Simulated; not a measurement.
# Pr2Fe4LiIrF6, PBE: a self-consistent calculation at fixed positions

Program: an electronic-structure code (development build), plane waves with its own PAW datasets. The cell is a stack of two films. It was generated, and needn't be a real material.

## Input

Lengths are in Å, energies in eV and positions fractional. Keys for the starting density, mixing and convergence are left out.

```yaml
crystal:
  lattice:
    - [5.272433, -0.050968, -0.040546]
    - [2.592077, 4.54761, -0.037244]
    - [-0.077971, -0.037683, 10.050876]
  atoms:
    - { symbol: Pr, position: [0.492474, 0.616033, 0.262597] }
    - { symbol: Pr, position: [0.831198, 0.910975, 0.400724] }
    - { symbol: Fe, position: [0.003514, 0.151324, 0.10447] }
    - { symbol: Fe, position: [0.585193, 0.048638, 0.109127] }
    - { symbol: Fe, position: [0.150168, 0.32376, 0.326142] }
    - { symbol: Fe, position: [0.015516, 0.616106, 0.070689] }
    - { symbol: Li, position: [9.6e-05, 0.952061, 0.890305] }
    - { symbol: Ir, position: [0.686784, 0.58875, 0.688685] }
    - { symbol: F, position: [0.990576, 0.595968, 0.567426] }
    - { symbol: F, position: [0.368138, 0.972207, 0.577166] }
    - { symbol: F, position: [0.638855, 0.304039, 0.573341] }
    - { symbol: F, position: [0.297498, 0.689354, 0.803088] }
    - { symbol: F, position: [0.958824, 0.325999, 0.776717] }
    - { symbol: F, position: [0.669164, 0.968795, 0.763527] }
kpoints:
  mp_grid: { grid: [4, 4, 2], shift: [0.5, 0.0, 0.5] }
magnetization:
  spin_polarized: false
scf:
  occupations: { method: fermi_dirac }
  lower_state_search: "off"
hamiltonian:
  pseudopotentials: { kind: paw }
  xc: pbe
basis:
  ecutwfc: 420
```

## Result

- Free energy: -48771.1528 eV per cell, -3483.6538 eV per atom (its zero depends on the PAW datasets)
- Energy extrapolated to zero smearing: -48770.5486 eV per cell
- Valence electrons: 152
- k-points at the start of the run: 16
- Spin: not polarised

Electrons near each atom are the smooth valence density's integral over a sphere (radii in Å: Pr 1.40, Fe 1.40, Li 1.40, Ir 1.40, F 0.96). The spheres may overlap, only waves up to 11 Å⁻¹ are summed, and the values aren't ionic charges.

| Atom | Electrons |
|---|---|
| Pr 1 | 10.49 |
| Pr 2 | 10.47 |
| Fe 3 | 15.41 |
| Fe 4 | 15.39 |
| Fe 5 | 15.35 |
| Fe 6 | 15.33 |
| Li 7 | 3.51 |
| Ir 8 | 16.55 |
| F 9 | 6.70 |
| F 10 | 6.62 |
| F 11 | 6.69 |
| F 12 | 6.65 |
| F 13 | 6.92 |
| F 14 | 6.64 |

Long-wave Fourier components of the smooth valence density, as its integral over the cell times exp(-iG·r), in electrons:

| h k l | d, Å | Re | Im |
|---|---|---|---|
| 0 0 1 | 10.050 | 2.19 | -12.4 |
| 0 0 2 | 5.025 | -14.7 | -31.9 |
| 1 0 0 | 4.606 | 15.3 | 15.0 |
| 0 1 0 | 4.572 | -3.32 | -0.18 |
| 1 1 0 | 4.529 | -19.8 | -2.84 |
| 1 0 -1 | 4.202 | 26.9 | 8.16 |
| 0 1 -1 | 4.174 | 25.7 | 6.82 |
| 1 0 1 | 4.172 | -1.42 | -13.9 |
| 1 1 -1 | 4.156 | -9.95 | -2.39 |
| 0 1 1 | 4.150 | -4.46 | -10.4 |
| 1 1 1 | 4.103 | 16.5 | 16.5 |
| 1 0 -2 | 3.412 | -3.38 | -4.27 |
| 0 1 -2 | 3.395 | 14.0 | 3.77 |
| 1 1 -2 | 3.393 | 2.35 | 14.9 |

This state isn't known to be the ground state.
